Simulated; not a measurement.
# LaGa2Se4, revPBE: a self-consistent calculation at fixed positions

Program: an electronic-structure code (development build), plane waves with its own PAW datasets. The cell is a known structure type with other elements put in, at an estimated volume. It was generated, and needn't be a real material.

## Input

Lengths are in Å, energies in eV and positions fractional. Keys for the starting density, mixing and convergence are left out.

```yaml
crystal:
  lattice:
    - [0.0, 5.773687, 0.0]
    - [5.773687, 0.0, 0.0]
    - [2.886844, 2.886844, -5.36402]
  atoms:
    - { symbol: La, position: [0.0, 0.0, 0.0] }
    - { symbol: Ga, position: [0.5, 0.5, 0.0] }
    - { symbol: Ga, position: [0.75, 0.25, 0.5] }
    - { symbol: Se, position: [0.4049, 0.4092, 0.7252] }
    - { symbol: Se, position: [0.5908, 0.1301, 0.2748] }
    - { symbol: Se, position: [0.8699, 0.8656, 0.7252] }
    - { symbol: Se, position: [0.1344, 0.5951, 0.2748] }
kpoints:
  mp_grid: { grid: [4, 4, 4], shift: [0.0, 0.0, 0.5] }
magnetization:
  spin_polarized: false
scf:
  occupations: { method: fermi_dirac, width: 0.0356 }
  lower_state_search: "off"
hamiltonian:
  pseudopotentials: { kind: paw }
  xc: revpbe
basis:
  ecutwfc: 420
```

## Result

- Free energy: -35728.5282 eV per cell, -5104.0755 eV per atom (its zero depends on the PAW datasets)
- Energy extrapolated to zero smearing: -35728.5204 eV per cell
- Valence electrons: 101
- k-points at the start of the run: 12
- Spin: not polarised

Electrons near each atom are the smooth valence density's integral over a sphere (radii in Å: La 1.40, Ga 1.40, Se 1.40). The spheres may overlap, only waves up to 11 Å⁻¹ are summed, and the values aren't ionic charges.

| Atom | Electrons |
|---|---|
| La 1 | 8.50 |
| Ga 2 | 12.25 |
| Ga 3 | 12.23 |
| Se 4 | 15.26 |
| Se 5 | 15.26 |
| Se 6 | 15.26 |
| Se 7 | 15.26 |

Long-wave Fourier components of the smooth valence density, as its integral over the cell times exp(-iG·r), in electrons:

| h k l | d, Å | Re | Im |
|---|---|---|---|
| 0 0 1 | 5.364 | -1.04 | 0.00 |
| 0 1 0 | 5.084 | -8.13 | -10.5 |
| 0 1 1 | 5.084 | -8.13 | 10.5 |
| 1 0 0 | 5.084 | -8.13 | 10.5 |
| 1 0 1 | 5.084 | -8.13 | -10.5 |
| 1 -1 0 | 4.083 | 6.86 | 0.00 |
| 1 1 1 | 4.083 | 6.86 | 0.00 |
| 1 -1 1 | 3.249 | 23.3 | 44.8 |
| 1 -1 -1 | 3.249 | 23.3 | -44.8 |
| 1 1 0 | 3.249 | 23.3 | 44.8 |
| 1 1 2 | 3.249 | 23.3 | -44.8 |
| 0 1 -1 | 3.040 | -0.29 | 9.30 |
| 1 0 -1 | 3.040 | -0.29 | -9.30 |
| 0 1 2 | 3.040 | -0.29 | -9.30 |

This state isn't known to be the ground state.
